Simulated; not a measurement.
# Se4Nb2Na2, r2SCAN +U: a self-consistent calculation at fixed positions

Program: an electronic-structure code (development build), plane waves with its own PAW datasets. The cell is a slab in vacuum. It was generated, and needn't be a real material.

## Input

Lengths are in Å, energies in eV and positions fractional. Keys for the starting density, mixing and convergence are left out.

```yaml
crystal:
  lattice:
    - [3.481018, 0.0, 0.0]
    - [1.694497, -2.917136, 0.0]
    - [0.0, 0.0, 30.28028869]
  atoms:
    - { symbol: Se, position: [0.363393, 0.244812, 0.35511468], spin: 0.0 }
    - { symbol: Se, position: [0.666179, 0.644816, 0.6082364], spin: 0.0 }
    - { symbol: Se, position: [0.309887, 0.3186, 0.47301747], spin: 0.0 }
    - { symbol: Se, position: [0.619901, 0.613778, 0.71928933], spin: 0.0 }
    - { symbol: Nb, position: [0.996065, 0.963856, 0.41345468], spin: 1.0 }
    - { symbol: Nb, position: [0.010606, 0.928489, 0.66386671], spin: -1.0 }
    - { symbol: Na, position: [0.944848, 0.021008, 0.28071067], spin: 0.0 }
    - { symbol: Na, position: [0.938362, 0.012, 0.53746763], spin: 0.0 }
kpoints:
  mp_grid: { grid: [6, 6, 1], shift: [0.5, 0.0, 0.0] }
magnetization:
  spin_polarized: true
scf:
  occupations: { method: gaussian, width: 0.1406 }
hamiltonian:
  pseudopotentials: { kind: paw }
  xc: r2scan
  hubbard:
    projectors: all-electron-ortho-atomic
    sites: [{ species: Nb, l: d, u_eff: 3.02 }]
efield:
  axis: 3
  dipole_correction: true
  amplitude: -0.21
basis:
  ecutwfc: 500
```

## Result

- Free energy: -34017.4148 eV per cell, -4252.1769 eV per atom (its zero depends on the PAW datasets)
- Energy extrapolated to zero smearing: -34017.4072 eV per cell
- Valence electrons: 108
- k-points at the start of the run: 18
- Spin: collinear
- Total spin moment of the cell: about -0.5 μB

Electrons near each atom are the smooth valence density's integral over a sphere (radii in Å: Se 1.40, Nb 1.40, Na 1.40). The spheres may overlap, only waves up to 11 Å⁻¹ are summed, and the values aren't ionic charges. The spin moments are the program's own, from other spheres that don't overlap.

| Atom | Electrons | Spin moment, μB |
|---|---|---|
| Se 1 | 15.22 | 0.00 |
| Se 2 | 15.32 | 0.02 |
| Se 3 | 15.25 | 0.00 |
| Se 4 | 15.17 | 0.03 |
| Nb 5 | 11.24 | 0.00 |
| Nb 6 | 11.40 | -0.36 |
| Na 7 | 8.25 | 0.00 |
| Na 8 | 8.38 | 0.00 |

Long-wave Fourier components of the smooth valence density, as the integral over the cell of the density times exp(-iG·r), in electrons:

| h k l | d, Å | Re | Im |
|---|---|---|---|
| 0 0 1 | 30.280 | -69.0 | 8.09 |
| 0 0 2 | 15.140 | -0.69 | -1.43 |
| 0 0 3 | 10.093 | 27.0 | -11.5 |
| 0 0 4 | 7.570 | -6.53 | 12.9 |
| 0 0 5 | 6.056 | -9.55 | -3.35 |
| 0 0 6 | 5.047 | 1.20 | -0.53 |
| 0 0 7 | 4.326 | 3.66 | -7.34 |
| 0 0 8 | 3.785 | 9.80 | 14.7 |
| 0 0 9 | 3.365 | -16.8 | -11.0 |
| 0 0 10 | 3.028 | -0.43 | 0.34 |
| 1 0 0 | 3.010 | 1.27 | 3.00 |
| 1 0 1 | 2.995 | -21.7 | -3.84 |
| 1 0 -1 | 2.995 | 17.2 | 10.8 |
| 1 1 0 | 2.969 | 6.48 | 1.37 |

This state isn't known to be the ground state.
